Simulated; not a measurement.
# Cu2W2O8, PBE: a self-consistent calculation at fixed positions

Program: an electronic-structure code (development build), plane waves with its own PAW datasets. The cell is strained, with displaced atoms. It was generated, and needn't be a real material.

## Input

Lengths are in Å, energies in eV and positions fractional. Keys for the starting density, mixing and convergence are left out.

```yaml
crystal:
  lattice:
    - [4.745585, 0.022442, 0.034002]
    - [0.575131, 5.864581, 0.008945]
    - [-0.093631, -0.101238, 4.904821]
  atoms:
    - { symbol: Cu, position: [0.500531, 0.660948, 0.250254] }
    - { symbol: Cu, position: [0.503879, 0.337796, 0.75958] }
    - { symbol: W, position: [0.018207, 0.181703, 0.244427] }
    - { symbol: W, position: [0.986585, 0.827569, 0.741133] }
    - { symbol: O, position: [0.245513, 0.357927, 0.41823] }
    - { symbol: O, position: [0.749399, 0.645418, 0.575509] }
    - { symbol: O, position: [0.220931, 0.898592, 0.43536] }
    - { symbol: O, position: [0.786758, 0.116198, 0.572425] }
    - { symbol: O, position: [0.733431, 0.391483, 0.096436] }
    - { symbol: O, position: [0.256507, 0.615667, 0.903093] }
    - { symbol: O, position: [0.775761, 0.903728, 0.055008] }
    - { symbol: O, position: [0.227082, 0.096939, 0.940464] }
kpoints:
  mp_grid: { grid: [4, 3, 4], shift: [0.0, 0.5, 0.0] }
magnetization:
  spin_polarized: false
scf:
  occupations: { method: fermi_dirac }
  lower_state_search: "off"
hamiltonian:
  pseudopotentials: { kind: paw }
  xc: pbe
basis:
  ecutwfc: 420
```

## Result

- Free energy: -38558.3320 eV per cell, -3213.1943 eV per atom (its zero depends on the PAW datasets)
- Energy extrapolated to zero smearing: -38558.2322 eV per cell
- Valence electrons: 114
- k-points at the start of the run: 26
- Spin: not polarised

Electrons near each atom are the smooth valence density's integral over a sphere (radii in Å: Cu 1.40, W 1.40, O 0.95). The spheres may overlap, only waves up to 11 Å⁻¹ are summed, and the values aren't ionic charges.

| Atom | Electrons |
|---|---|
| Cu 1 | 18.67 |
| Cu 2 | 18.64 |
| W 3 | 13.46 |
| W 4 | 13.41 |
| O 5 | 5.75 |
| O 6 | 5.73 |
| O 7 | 5.76 |
| O 8 | 5.75 |
| O 9 | 5.73 |
| O 10 | 5.71 |
| O 11 | 5.72 |
| O 12 | 5.75 |

Long-wave Fourier components of the smooth valence density, as its integral over the cell times exp(-iG·r), in electrons:

| h k l | d, Å | Re | Im |
|---|---|---|---|
| 0 1 0 | 5.861 | -5.92 | -0.51 |
| 0 0 1 | 4.905 | 0.45 | 0.18 |
| 1 0 0 | 4.721 | -9.92 | 0.10 |
| 1 1 0 | 3.875 | 25.7 | -0.92 |
| 0 1 -1 | 3.799 | -8.92 | -2.19 |
| 0 1 1 | 3.726 | 7.50 | -0.30 |
| 1 -1 0 | 3.506 | 28.6 | -0.41 |
| 1 0 -1 | 3.418 | -0.50 | -0.25 |
| 1 0 1 | 3.385 | -3.74 | 0.29 |
| 1 1 -1 | 3.072 | 40.5 | -0.32 |
| 1 1 1 | 3.010 | -36.4 | 2.04 |
| 0 2 0 | 2.930 | -16.9 | 0.19 |
| 1 -1 1 | 2.858 | 32.5 | -1.09 |
| 1 -1 -1 | 2.846 | -33.6 | 0.23 |

This state isn't known to be the ground state.
